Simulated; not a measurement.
# Re8Y4, a composed functional: a self-consistent calculation at fixed positions

Program: an electronic-structure code (development build), plane waves with its own PAW datasets. The cell is a known structure type with other elements put in, at an estimated volume. It was generated, and needn't be a real material.

## Input

Lengths are in Å, energies in eV and positions fractional. Keys for the starting density, mixing and convergence are left out.

```yaml
crystal:
  lattice:
    - [5.538291, 0.0, 0.0]
    - [-2.769146, 4.796301, 0.0]
    - [0.0, 0.0, 9.027699]
  atoms:
    - { symbol: Re, position: [0.0, 0.0, 0.0] }
    - { symbol: Re, position: [0.0, 0.0, 0.5] }
    - { symbol: "Y", position: [0.3333, 0.6667, 0.063] }
    - { symbol: "Y", position: [0.6666, 0.3333, 0.563] }
    - { symbol: "Y", position: [0.3333, 0.6667, 0.437] }
    - { symbol: "Y", position: [0.6667, 0.3334, 0.937] }
    - { symbol: Re, position: [0.833, 0.666, 0.25] }
    - { symbol: Re, position: [0.167, 0.833, 0.75] }
    - { symbol: Re, position: [0.334, 0.167, 0.25] }
    - { symbol: Re, position: [0.167, 0.334, 0.75] }
    - { symbol: Re, position: [0.833, 0.167, 0.25] }
    - { symbol: Re, position: [0.666, 0.833, 0.75] }
kpoints:
  mp_grid: { grid: [4, 4, 2], shift: [0.0, 0.0, 0.5] }
magnetization:
  spin_polarized: false
scf:
  occupations: { method: methfessel_paxton, width: 0.0106 }
  lower_state_search: "off"
hamiltonian:
  pseudopotentials: { kind: paw }
  xc: { exchange: r2scan, correlation: pbesol }
basis:
  ecutwfc: 500
```

## Result

- Free energy: -102615.1556 eV per cell, -8551.2630 eV per atom (its zero depends on the PAW datasets)
- Energy extrapolated to zero smearing: -102615.1551 eV per cell
- Valence electrons: 164
- k-points at the start of the run: 10
- Spin: not polarised

Electrons near each atom are the smooth valence density's integral over a sphere (radii in Å: Re 1.40, Y 1.40). The spheres may overlap, only waves up to 11 Å⁻¹ are summed, and the values aren't ionic charges.

| Atom | Electrons |
|---|---|
| Re 1 | 13.59 |
| Re 2 | 13.59 |
| Y 3 | 8.90 |
| Y 4 | 8.90 |
| Y 5 | 8.90 |
| Y 6 | 8.90 |
| Re 7 | 13.60 |
| Re 8 | 13.60 |
| Re 9 | 13.60 |
| Re 10 | 13.60 |
| Re 11 | 13.60 |
| Re 12 | 13.60 |

Long-wave Fourier components of the smooth valence density, as its integral over the cell times exp(-iG·r), in electrons:

| h k l | d, Å | Re | Im |
|---|---|---|---|
| 1 -1 0 | 4.796 | 19.1 | -0.01 |
| 0 1 0 | 4.796 | 19.1 | 0.00 |
| 1 0 0 | 4.796 | 19.1 | 0.00 |
| 0 0 2 | 4.514 | -24.0 | 0.00 |
| 1 -1 1 | 4.236 | -9.36 | 0.00 |
| 1 -1 -1 | 4.236 | 9.36 | 0.00 |
| 0 1 1 | 4.236 | -9.36 | 0.00 |
| 0 1 -1 | 4.236 | 9.35 | 0.00 |
| 1 0 1 | 4.236 | 9.36 | 0.00 |
| 1 0 -1 | 4.236 | -9.35 | 0.00 |
| 1 -1 2 | 3.287 | 1.10 | 0.00 |
| 1 -1 -2 | 3.287 | 1.10 | 0.00 |
| 0 1 2 | 3.287 | 1.11 | 0.00 |
| 0 1 -2 | 3.287 | 1.11 | 0.00 |

This state isn't known to be the ground state.
